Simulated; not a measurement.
# SeCo, r2SCAN with spin-orbit coupling: a self-consistent calculation at fixed positions

Program: an electronic-structure code (development build), plane waves with its own PAW datasets. The cell is a known structure type with other elements put in, then strained and with its atoms displaced. It was generated, and needn't be a real material.

## Input

Lengths are in Å, energies in eV and positions fractional. Keys for the starting density, mixing and convergence are left out.

```yaml
crystal:
  lattice:
    - [-0.011068, 2.691909, 2.693854]
    - [2.679385, -0.004014, 2.686799]
    - [2.677446, 2.682915, -0.002075]
  atoms:
    - { symbol: Se, position: [0.982733, 0.009146, 0.011776] }
    - { symbol: Co, position: [0.268987, 0.21802, 0.238595], spin: 3, spin_axis: [0.69549, 0.67185, 0.25479] }
kpoints:
  mp_grid: { grid: [6, 6, 6], shift: [0.5, 0.0, 0.5] }
magnetization:
  noncollinear: true
  spin_orbit: true
scf:
  occupations: { method: fermi_dirac, width: 0.0403 }
hamiltonian:
  pseudopotentials: { kind: paw_fr }
  xc: r2scan
basis:
  ecutwfc: 500
```

## Result

- Free energy: -10605.2247 eV per cell, -5302.6124 eV per atom (its zero depends on the PAW datasets)
- Energy extrapolated to zero smearing: -10605.2207 eV per cell
- Valence electrons: 33
- k-points at the start of the run: 216
- Spin: spinor wavefunctions
- Total spin moment of the cell: about (1.5, 1.5, 0.6) μB

Electrons near each atom are the smooth valence density's integral over a sphere (radii in Å: Se 1.40, Co 1.39). The spheres may overlap, only waves up to 11 Å⁻¹ are summed, and the values aren't ionic charges. The spin moments are the program's own, under a smooth weight round each atom that overlaps its neighbours', so an atom can show some of a neighbour's spin and they needn't add up to the total.

| Atom | Electrons | Spin moment (x, y, z), μB |
|---|---|---|
| Se 1 | 15.41 | 0.08, 0.08, 0.03 |
| Co 2 | 16.74 | 1.32, 1.28, 0.48 |

Long-wave Fourier components of the smooth valence density, as the integral over the cell of the density times exp(-iG·r), in electrons:

| h k l | d, Å | Re | Im |
|---|---|---|---|
| 1 0 0 | 3.115 | 9.58 | -11.4 |
| 0 1 0 | 3.104 | 13.7 | -13.1 |
| 0 0 1 | 3.101 | 12.0 | -13.5 |
| 1 1 1 | 3.098 | 9.18 | 12.3 |
| 1 1 0 | 2.691 | -1.71 | -0.45 |
| 1 0 1 | 2.689 | -1.73 | 0.91 |
| 0 1 1 | 2.684 | -1.39 | -4.50 |
| 1 -1 0 | 1.904 | 16.0 | -1.68 |
| 2 1 1 | 1.904 | 16.5 | 0.94 |
| 1 0 -1 | 1.904 | 16.3 | -0.41 |
| 0 1 -1 | 1.901 | 16.5 | 1.31 |
| 1 2 1 | 1.897 | 15.9 | 2.60 |
| 1 1 2 | 1.895 | 16.2 | 1.34 |
| 2 1 0 | 1.625 | 6.36 | 8.79 |

This state isn't known to be the ground state.
